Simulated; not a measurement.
# Se4Pr2Na2, r2SCAN +U: a self-consistent calculation at fixed positions

Program: an electronic-structure code (development build), plane waves with its own PAW datasets. The cell is a known structure type with other elements put in, at an estimated volume. It was generated, and needn't be a real material.

## Input

Lengths are in Å, energies in eV and positions fractional. Keys for the starting density, mixing and convergence are left out.

```yaml
crystal:
  lattice:
    - [0.0, 7.30167266, 0.0]
    - [-2.10781365, 1.21694578, 7.12771729]
    - [2.10781365, 1.21694578, 7.12771729]
  atoms:
    - { symbol: Se, position: [0.371, 0.887, 0.887], spin: 0.0 }
    - { symbol: Se, position: [0.871, 0.387, 0.387], spin: 0.0 }
    - { symbol: Se, position: [0.129, 0.613, 0.613], spin: 0.0 }
    - { symbol: Se, position: [0.629, 0.113, 0.113], spin: 0.0 }
    - { symbol: Pr, position: [0.0, 0.0, 0.0], spin: 2.0 }
    - { symbol: Pr, position: [0.5, 0.5, 0.5], spin: 2.0 }
    - { symbol: Na, position: [0.25, 0.25, 0.25], spin: 0.0 }
    - { symbol: Na, position: [0.75, 0.75, 0.75], spin: 0.0 }
kpoints:
  mp_grid: { grid: [3, 5, 5], shift: [0.0, 0.5, 0.5] }
magnetization:
  spin_polarized: true
scf:
  occupations: { method: methfessel_paxton, width: 0.0628 }
hamiltonian:
  pseudopotentials: { kind: paw }
  xc: r2scan
  hubbard:
    projectors: all-electron-ortho-atomic
    sites: [{ species: Pr, l: f, u_eff: 2.99 }]
basis:
  ecutwfc: 500
```

## Result

- Free energy: -38802.2517 eV per cell, -4850.2815 eV per atom (its zero depends on the PAW datasets)
- Energy extrapolated to zero smearing: -38802.2517 eV per cell
- Valence electrons: 108
- k-points at the start of the run: 38 (the crystal's symmetry wasn't imposed)
- Spin: collinear
- Total spin moment of the cell: about 4.0 μB

Electrons near each atom are the smooth valence density's integral over a sphere (radii in Å: Se 1.40, Pr 1.40, Na 1.40). The spheres may overlap, only waves up to 11 Å⁻¹ are summed, and the values aren't ionic charges. The spin moments are the program's own, from other spheres that don't overlap.

| Atom | Electrons | Spin moment, μB |
|---|---|---|
| Se 1 | 15.18 | -0.03 |
| Se 2 | 15.18 | -0.03 |
| Se 3 | 15.18 | -0.03 |
| Se 4 | 15.18 | -0.03 |
| Pr 5 | 10.32 | 2.00 |
| Pr 6 | 10.32 | 2.00 |
| Na 7 | 8.20 | 0.00 |
| Na 8 | 8.20 | 0.00 |

Long-wave Fourier components of the smooth valence density, as its integral over the cell times exp(-iG·r), in electrons:

| h k l | d, Å | Re | Im |
|---|---|---|---|
| 0 1 1 | 7.128 | 14.0 | 0.00 |
| 1 0 1 | 3.599 | -2.81 | 0.00 |
| 1 1 0 | 3.599 | -2.81 | 0.00 |
| 2 0 0 | 3.599 | -2.81 | 0.00 |
| 0 2 2 | 3.564 | -18.5 | 0.00 |
| 1 0 -1 | 3.455 | -20.3 | 0.00 |
| 1 -1 0 | 3.455 | -20.3 | 0.00 |
| 2 1 1 | 3.455 | -20.3 | 0.00 |
| 1 1 2 | 3.015 | 67.7 | 0.00 |
| 1 2 1 | 3.015 | 67.7 | 0.00 |
| 2 -1 -1 | 3.015 | 67.7 | 0.00 |
| 1 -2 -1 | 2.777 | -13.3 | 0.00 |
| 1 -1 -2 | 2.777 | -13.3 | 0.00 |
| 2 2 2 | 2.777 | -13.3 | 0.00 |

This state isn't known to be the ground state. An open f shell has many self-consistent states, and a run often ends in a higher one.
